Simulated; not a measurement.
# Ba2SbO6, a composed functional: a self-consistent calculation at fixed positions

Program: an electronic-structure code (development build), plane waves with its own PAW datasets. The cell is a crystal's, with a point defect. It was generated, and needn't be a real material.

## Input

Lengths are in Å, energies in eV and positions fractional. Keys for the starting density, mixing and convergence are left out.

```yaml
crystal:
  lattice:
    - [0.051971, 4.310122, 4.294528]
    - [4.398169, 0.005687, 4.340812]
    - [4.358176, 4.316412, 0.04568]
  atoms:
    - { symbol: Ba, position: [0.223888, 0.261424, 0.268263] }
    - { symbol: Ba, position: [0.74986, 0.762589, 0.739024] }
    - { symbol: Sb, position: [0.011462, 0.994172, 0.009219] }
    - { symbol: O, position: [0.767304, 0.23279, 0.23581] }
    - { symbol: O, position: [0.236023, 0.755418, 0.24414] }
    - { symbol: O, position: [0.227913, 0.762731, 0.772602] }
    - { symbol: O, position: [0.749956, 0.241736, 0.768886] }
    - { symbol: O, position: [0.242855, 0.232431, 0.761482] }
    - { symbol: O, position: [0.74898, 0.764024, 0.25199] }
kpoints:
  mp_grid: { grid: [4, 4, 4], shift: [0.5, 0.5, 0.0] }
magnetization:
  spin_polarized: false
scf:
  occupations: { method: fermi_dirac }
  lower_state_search: "off"
hamiltonian:
  pseudopotentials: { kind: paw }
  xc: { exchange: b88, correlation: pbe }
total_charge: -1
basis:
  ecutwfc: 420
```

## Result

- Free energy: -21856.0436 eV per cell, -2428.4493 eV per atom (its zero depends on the PAW datasets)
- Energy extrapolated to zero smearing: -21855.8687 eV per cell
- Valence electrons: 72
- k-points at the start of the run: 32
- Spin: not polarised

Electrons near each atom are the smooth valence density's integral over a sphere (radii in Å: Ba 1.40, Sb 1.40, O 0.95). The spheres may overlap, only waves up to 11 Å⁻¹ are summed, and the values aren't ionic charges.

| Atom | Electrons |
|---|---|
| Ba 1 | 7.34 |
| Ba 2 | 7.35 |
| Sb 3 | 13.74 |
| O 4 | 5.57 |
| O 5 | 5.60 |
| O 6 | 5.56 |
| O 7 | 5.49 |
| O 8 | 5.57 |
| O 9 | 5.51 |

Long-wave Fourier components of the smooth valence density, as its integral over the cell times exp(-iG·r), in electrons:

| h k l | d, Å | Re | Im |
|---|---|---|---|
| 1 1 1 | 5.027 | 14.6 | -1.12 |
| 0 1 0 | 5.018 | 14.4 | 0.47 |
| 0 0 1 | 4.956 | 12.9 | -0.74 |
| 1 0 0 | 4.947 | 14.7 | -0.74 |
| 0 1 1 | 4.351 | 10.8 | 0.33 |
| 1 0 1 | 4.310 | 10.5 | -2.43 |
| 1 1 0 | 4.294 | 10.6 | 0.03 |
| 1 2 1 | 3.090 | 7.28 | -1.18 |
| 1 1 2 | 3.067 | 7.03 | -1.58 |
| 1 -1 0 | 3.058 | 6.94 | -0.04 |
| 0 1 -1 | 3.042 | 6.89 | -0.10 |
| 2 1 1 | 3.042 | 6.81 | -1.52 |
| 1 0 -1 | 3.025 | 6.82 | 0.39 |
| 1 2 2 | 2.636 | 7.11 | -0.93 |

This state isn't known to be the ground state.
